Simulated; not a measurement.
# K2LiAlF5, PBE: a self-consistent calculation at fixed positions

Program: an electronic-structure code (development build), plane waves with its own PAW datasets. The cell is a crystal's, with a point defect. It was generated, and needn't be a real material.

## Input

Lengths are in Å, energies in eV and positions fractional. Keys for the starting density, mixing and convergence are left out.

```yaml
crystal:
  lattice:
    - [-0.085239, 4.032603, 3.942561]
    - [3.817924, 0.005952, 3.85137]
    - [3.710323, 3.833811, 0.113554]
  atoms:
    - { symbol: K, position: [0.231609, 0.247749, 0.22815] }
    - { symbol: K, position: [0.766494, 0.752462, 0.731027] }
    - { symbol: Li, position: [0.522793, 0.491581, 0.49884] }
    - { symbol: Al, position: [0.997986, 0.038094, 0.985209] }
    - { symbol: F, position: [0.753193, 0.252244, 0.247903] }
    - { symbol: F, position: [0.259684, 0.778391, 0.739991] }
    - { symbol: F, position: [0.740969, 0.259494, 0.760899] }
    - { symbol: F, position: [0.231778, 0.221001, 0.759024] }
    - { symbol: F, position: [0.78642, 0.783835, 0.206383] }
kpoints:
  mp_grid: { grid: [4, 4, 4], shift: [0.5, 0.5, 0.5] }
magnetization:
  spin_polarized: false
scf:
  occupations: { method: fermi_dirac }
  lower_state_search: "off"
hamiltonian:
  pseudopotentials: { kind: paw }
  xc: pbe
basis:
  ecutwfc: 420
```

## Result

- Free energy: -7869.8806 eV per cell, -874.4312 eV per atom (its zero depends on the PAW datasets)
- Energy extrapolated to zero smearing: -7869.8503 eV per cell
- Valence electrons: 59
- k-points at the start of the run: 32
- Spin: not polarised

Electrons near each atom are the smooth valence density's integral over a sphere (radii in Å: K 1.40, Li 1.40, Al 1.40, F 0.96). The spheres may overlap, only waves up to 11 Å⁻¹ are summed, and the values aren't ionic charges.

| Atom | Electrons |
|---|---|
| K 1 | 7.92 |
| K 2 | 7.92 |
| Li 3 | 3.53 |
| Al 4 | 4.64 |
| F 5 | 6.78 |
| F 6 | 6.75 |
| F 7 | 6.77 |
| F 8 | 6.84 |
| F 9 | 6.78 |

Long-wave Fourier components of the smooth valence density, as its integral over the cell times exp(-iG·r), in electrons:

| h k l | d, Å | Re | Im |
|---|---|---|---|
| 1 0 0 | 4.595 | 2.12 | 6.49 |
| 1 1 1 | 4.464 | 1.28 | 6.06 |
| 0 1 0 | 4.457 | 2.35 | -6.68 |
| 0 0 1 | 4.294 | 1.27 | 6.45 |
| 1 0 1 | 3.922 | 9.11 | -1.25 |
| 1 1 0 | 3.836 | -2.24 | -1.31 |
| 0 1 1 | 3.803 | -3.01 | -0.51 |
| 2 1 1 | 2.818 | 6.37 | -0.42 |
| 1 -1 0 | 2.801 | 6.15 | -1.92 |
| 1 2 1 | 2.711 | -3.48 | 2.14 |
| 1 0 -1 | 2.690 | -3.82 | 1.69 |
| 0 1 -1 | 2.673 | 6.28 | -1.34 |
| 1 1 2 | 2.664 | 5.29 | 4.93 |
| 2 0 1 | 2.422 | -1.54 | -4.58 |

This state isn't known to be the ground state.
